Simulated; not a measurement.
# CsI, revPBE: a self-consistent calculation at fixed positions

Program: an electronic-structure code (development build), plane waves with its own PAW datasets. The cell is a known structure type with other elements put in, then strained and with its atoms displaced. It was generated, and needn't be a real material.

## Input

Lengths are in Å, energies in eV and positions fractional. Keys for the starting density, mixing and convergence are left out.

```yaml
crystal:
  lattice:
    - [-0.002089, 3.613548, 3.613773]
    - [3.614496, -0.001204, 3.612889]
    - [3.611115, 3.609282, 0.002177]
  atoms:
    - { symbol: Cs, position: [0.051828, 0.032983, 0.034658] }
    - { symbol: I, position: [0.533792, 0.534842, 0.481843] }
kpoints:
  mp_grid: { grid: [4, 4, 4], shift: [0.5, 0.5, 0.0] }
magnetization:
  spin_polarized: false
scf:
  occupations: { method: fermi_dirac }
  lower_state_search: "off"
hamiltonian:
  pseudopotentials: { kind: paw }
  xc: revpbe
basis:
  ecutwfc: 420
```

## Result

- Free energy: -13199.7297 eV per cell, -6599.8649 eV per atom (its zero depends on the PAW datasets)
- Energy extrapolated to zero smearing: -13199.7297 eV per cell
- Valence electrons: 26
- k-points at the start of the run: 32
- Spin: not polarised

Electrons near each atom are the smooth valence density's integral over a sphere (radii in Å: Cs 1.40, I 1.40). The spheres may overlap, only waves up to 11 Å⁻¹ are summed, and the values aren't ionic charges.

| Atom | Electrons |
|---|---|
| Cs 1 | 6.74 |
| I 2 | 15.21 |

Long-wave Fourier components of the smooth valence density, as its integral over the cell times exp(-iG·r), in electrons:

| h k l | d, Å | Re | Im |
|---|---|---|---|
| 1 0 0 | 4.174 | -7.88 | 1.13 |
| 0 1 0 | 4.173 | -7.71 | 1.77 |
| 1 1 1 | 4.171 | -8.59 | 0.65 |
| 0 0 1 | 4.168 | -7.94 | -2.52 |
| 0 1 1 | 3.614 | 15.5 | -2.93 |
| 1 1 0 | 3.612 | 14.3 | -7.02 |
| 1 0 1 | 3.612 | 15.3 | -3.27 |
| 1 -1 0 | 2.557 | 10.6 | -0.18 |
| 1 2 1 | 2.555 | 8.58 | -6.04 |
| 2 1 1 | 2.555 | 8.41 | -6.12 |
| 1 0 -1 | 2.554 | 10.2 | -2.99 |
| 0 1 -1 | 2.553 | 10.2 | -2.81 |
| 1 1 2 | 2.553 | 9.59 | -3.38 |
| 0 2 1 | 2.180 | -5.94 | 1.64 |

This state isn't known to be the ground state.
